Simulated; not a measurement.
# Co4Si2O8, r2SCAN: a self-consistent calculation at fixed positions

Program: an electronic-structure code (development build), plane waves with its own PAW datasets. The cell is a known structure type with other elements put in, at an estimated volume. It was generated, and needn't be a real material.

## Input

Lengths are in Å, energies in eV and positions fractional. Keys for the starting density, mixing and convergence are left out.

```yaml
crystal:
  lattice:
    - [0.0, 4.148582, 4.148582]
    - [4.148582, 0.0, 4.148582]
    - [4.148582, 4.148582, 0.0]
  atoms:
    - { symbol: Co, position: [0.625, 0.625, 0.625] }
    - { symbol: Co, position: [0.125, 0.625, 0.625] }
    - { symbol: Co, position: [0.625, 0.625, 0.125] }
    - { symbol: Co, position: [0.625, 0.125, 0.625] }
    - { symbol: Si, position: [0.0, 0.0, 0.0] }
    - { symbol: Si, position: [0.25, 0.25, 0.25] }
    - { symbol: O, position: [0.3657, 0.3657, 0.3657] }
    - { symbol: O, position: [0.3471, 0.8843, 0.8843] }
    - { symbol: O, position: [0.3657, 0.3657, 0.9029] }
    - { symbol: O, position: [0.8843, 0.3471, 0.8843] }
    - { symbol: O, position: [0.9029, 0.3657, 0.3657] }
    - { symbol: O, position: [0.8843, 0.8843, 0.8843] }
    - { symbol: O, position: [0.3657, 0.9029, 0.3657] }
    - { symbol: O, position: [0.8843, 0.8843, 0.3471] }
kpoints:
  mp_grid: { grid: [4, 4, 4], shift: [0.0, 0.0, 0.0] }
magnetization:
  spin_polarized: false
scf:
  occupations: { method: fermi_dirac }
  lower_state_search: "off"
hamiltonian:
  pseudopotentials: { kind: paw }
  xc: r2scan
basis:
  ecutwfc: 500
```

## Result

- Free energy: -26352.1215 eV per cell, -1882.2944 eV per atom (its zero depends on the PAW datasets)
- Energy extrapolated to zero smearing: -26351.8160 eV per cell
- Valence electrons: 124
- k-points at the start of the run: 8
- Spin: not polarised

Electrons near each atom are the smooth valence density's integral over a sphere (radii in Å: Co 1.39, Si 1.40, O 0.95). The spheres may overlap, only waves up to 11 Å⁻¹ are summed, and the values aren't ionic charges.

| Atom | Electrons |
|---|---|
| Co 1 | 16.40 |
| Co 2 | 16.40 |
| Co 3 | 16.40 |
| Co 4 | 16.40 |
| Si 5 | 6.51 |
| Si 6 | 6.51 |
| O 7 | 5.80 |
| O 8 | 5.80 |
| O 9 | 5.80 |
| O 10 | 5.80 |
| O 11 | 5.80 |
| O 12 | 5.80 |
| O 13 | 5.80 |
| O 14 | 5.80 |

Long-wave Fourier components of the smooth valence density, as its integral over the cell times exp(-iG·r), in electrons:

| h k l | d, Å | Re | Im |
|---|---|---|---|
| 0 0 1 | 4.790 | -16.0 | 16.0 |
| 0 1 0 | 4.790 | -16.0 | 16.0 |
| 1 0 0 | 4.790 | -16.0 | 16.0 |
| 1 1 1 | 4.790 | -16.0 | -16.0 |
| 0 1 -1 | 2.933 | 2.08 | 0.00 |
| 1 0 -1 | 2.933 | 2.08 | 0.00 |
| 1 1 2 | 2.933 | 2.08 | 0.00 |
| 1 2 1 | 2.933 | 2.08 | 0.00 |
| 1 -1 0 | 2.933 | 2.08 | 0.00 |
| 2 1 1 | 2.933 | 2.08 | 0.00 |
| 0 1 2 | 2.502 | 17.1 | 17.1 |
| 0 2 1 | 2.502 | 17.1 | 17.1 |
| 1 0 2 | 2.502 | 17.1 | 17.1 |
| 1 1 -1 | 2.502 | 17.1 | -17.1 |

This state isn't known to be the ground state.
